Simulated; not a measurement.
# ONCH5, r2SCAN50: a self-consistent calculation at fixed positions

Program: an electronic-structure code (development build), plane waves with its own PAW datasets. The system is an isolated atom, molecule or cluster in a periodic box.

## Input

Lengths are in Å, energies in eV and positions fractional. Keys for the starting density, mixing and convergence are left out.

```yaml
crystal:
  lattice:
    - [13.201444, 0.0, 0.0]
    - [0.0, 14.194393, 0.0]
    - [0.0, 0.0, 13.83117]
  atoms:
    - { symbol: O, position: [0.52567298, 0.603698895, 0.466406138] }
    - { symbol: "N", position: [0.461760402, 0.531408545, 0.498877887] }
    - { symbol: C, position: [0.527334252, 0.453293642, 0.53297459] }
    - { symbol: H, position: [0.556044053, 0.580340152, 0.406708444] }
    - { symbol: H, position: [0.426108975, 0.510518538, 0.441682461] }
    - { symbol: H, position: [0.573891025, 0.433190743, 0.477159691] }
    - { symbol: H, position: [0.567079119, 0.477307917, 0.593291556] }
    - { symbol: H, position: [0.476799375, 0.396301105, 0.552312585] }
kpoints:
  mp_grid: { grid: [1, 1, 1], shift: [0, 0, 0] }
magnetization:
  spin_polarized: false
scf:
  occupations: { method: methfessel_paxton, width: 0.0422 }
hamiltonian:
  pseudopotentials: { kind: paw }
  xc: r2scan50
basis:
  ecutwfc: 500
```

## Result

- Free energy: -1281.6958 eV per cell, -160.2120 eV per atom (its zero depends on the PAW datasets)
- Valence electrons: 20
- k-points at the start of the run: 1
- Spin: not polarised

Electrons near each atom are the smooth valence density's integral over a sphere (radii in Å: O 0.95, N 1.02, C 1.06, H 0.66). The spheres may overlap, only waves up to 11 Å⁻¹ are summed, and the values aren't ionic charges.

| Atom | Electrons |
|---|---|
| O 1 | 5.99 |
| N 2 | 5.58 |
| C 3 | 4.82 |
| H 4 | 1.05 |
| H 5 | 1.09 |
| H 6 | 0.98 |
| H 7 | 0.95 |
| H 8 | 0.89 |

Long-wave Fourier components of the smooth valence density, as its integral over the cell times exp(-iG·r), in electrons:

| h k l | d, Å | Re | Im |
|---|---|---|---|
| 0 1 0 | 14.194 | -17.7 | 3.00 |
| 0 0 1 | 13.831 | -19.0 | -0.49 |
| 1 0 0 | 13.201 | -18.9 | 0.98 |
| 0 1 1 | 9.906 | 18.2 | -2.64 |
| 0 1 -1 | 9.906 | 15.4 | -3.15 |
| 1 1 0 | 9.667 | 16.6 | -3.63 |
| 1 -1 0 | 9.667 | 16.8 | 2.20 |
| 1 0 1 | 9.550 | 18.0 | -0.39 |
| 1 0 -1 | 9.550 | 18.0 | -1.34 |
| 1 1 1 | 7.923 | -17.1 | 3.36 |
| 1 1 -1 | 7.923 | -14.5 | 3.46 |
| 1 -1 1 | 7.923 | -14.5 | -2.65 |
| 1 -1 -1 | 7.923 | -17.4 | -1.75 |
| 0 2 0 | 7.097 | 11.8 | -4.48 |

This state isn't known to be the ground state.
